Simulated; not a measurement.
# Pt5Sr, PBE: a self-consistent calculation at fixed positions

Program: an electronic-structure code (development build), plane waves with its own PAW datasets. The cell matches entry 1523823 of the Crystallography Open Database, at 1.028 times its volume per atom.

## Input

Lengths are in Å, energies in eV and positions fractional. Keys for the starting density, mixing and convergence are left out.

```yaml
crystal:
  lattice:
    - [5.446267, 0.0, 0.0]
    - [-2.723134, 4.716607, 0.0]
    - [0.0, 0.0, 4.403837]
  atoms:
    - { symbol: Pt, position: [0.5, 0.0, 0.5] }
    - { symbol: Pt, position: [0.5, 0.5, 0.5] }
    - { symbol: Pt, position: [0.0, 0.5, 0.5] }
    - { symbol: Pt, position: [0.3333, 0.6667, 0.0] }
    - { symbol: Pt, position: [0.6666, 0.3333, 0.0] }
    - { symbol: Sr, position: [0.0, 0.0, 0.0] }
kpoints:
  mp_grid: { grid: [4, 4, 4], shift: [0.0, 0.0, 0.0] }
magnetization:
  spin_polarized: false
scf:
  occupations: { method: fermi_dirac }
  lower_state_search: "off"
hamiltonian:
  pseudopotentials: { kind: paw }
  xc: pbe
basis:
  ecutwfc: 420
```

## Result

- Free energy: -66162.5207 eV per cell, -11027.0868 eV per atom (its zero depends on the PAW datasets)
- Energy extrapolated to zero smearing: -66162.4443 eV per cell
- Valence electrons: 100
- k-points at the start of the run: 21
- Spin: not polarised

Electrons near each atom are the smooth valence density's integral over a sphere (radii in Å: Pt 1.40, Sr 1.40). The spheres may overlap, only waves up to 11 Å⁻¹ are summed, and the values aren't ionic charges.

| Atom | Electrons |
|---|---|
| Pt 1 | 17.06 |
| Pt 2 | 17.06 |
| Pt 3 | 17.06 |
| Pt 4 | 17.04 |
| Pt 5 | 17.04 |
| Sr 6 | 8.08 |

Long-wave Fourier components of the smooth valence density, as its integral over the cell times exp(-iG·r), in electrons:

| h k l | d, Å | Re | Im |
|---|---|---|---|
| 0 1 0 | 4.717 | -22.0 | 0.00 |
| 1 0 0 | 4.717 | -22.0 | 0.00 |
| 1 -1 0 | 4.717 | -22.0 | 0.00 |
| 0 0 1 | 4.404 | -7.29 | 0.00 |
| 0 1 1 | 3.219 | 4.97 | 0.00 |
| 0 1 -1 | 3.219 | 4.97 | 0.00 |
| 1 0 1 | 3.219 | 4.97 | 0.00 |
| 1 0 -1 | 3.219 | 4.97 | 0.00 |
| 1 -1 1 | 3.219 | 4.97 | 0.00 |
| 1 -1 -1 | 3.219 | 4.97 | 0.00 |
| 1 1 0 | 2.723 | 13.7 | 0.01 |
| 1 -2 0 | 2.723 | 13.7 | 0.01 |
| 2 -1 0 | 2.723 | 13.7 | 0.01 |
| 0 2 0 | 2.358 | 19.6 | 0.00 |

This state isn't known to be the ground state.
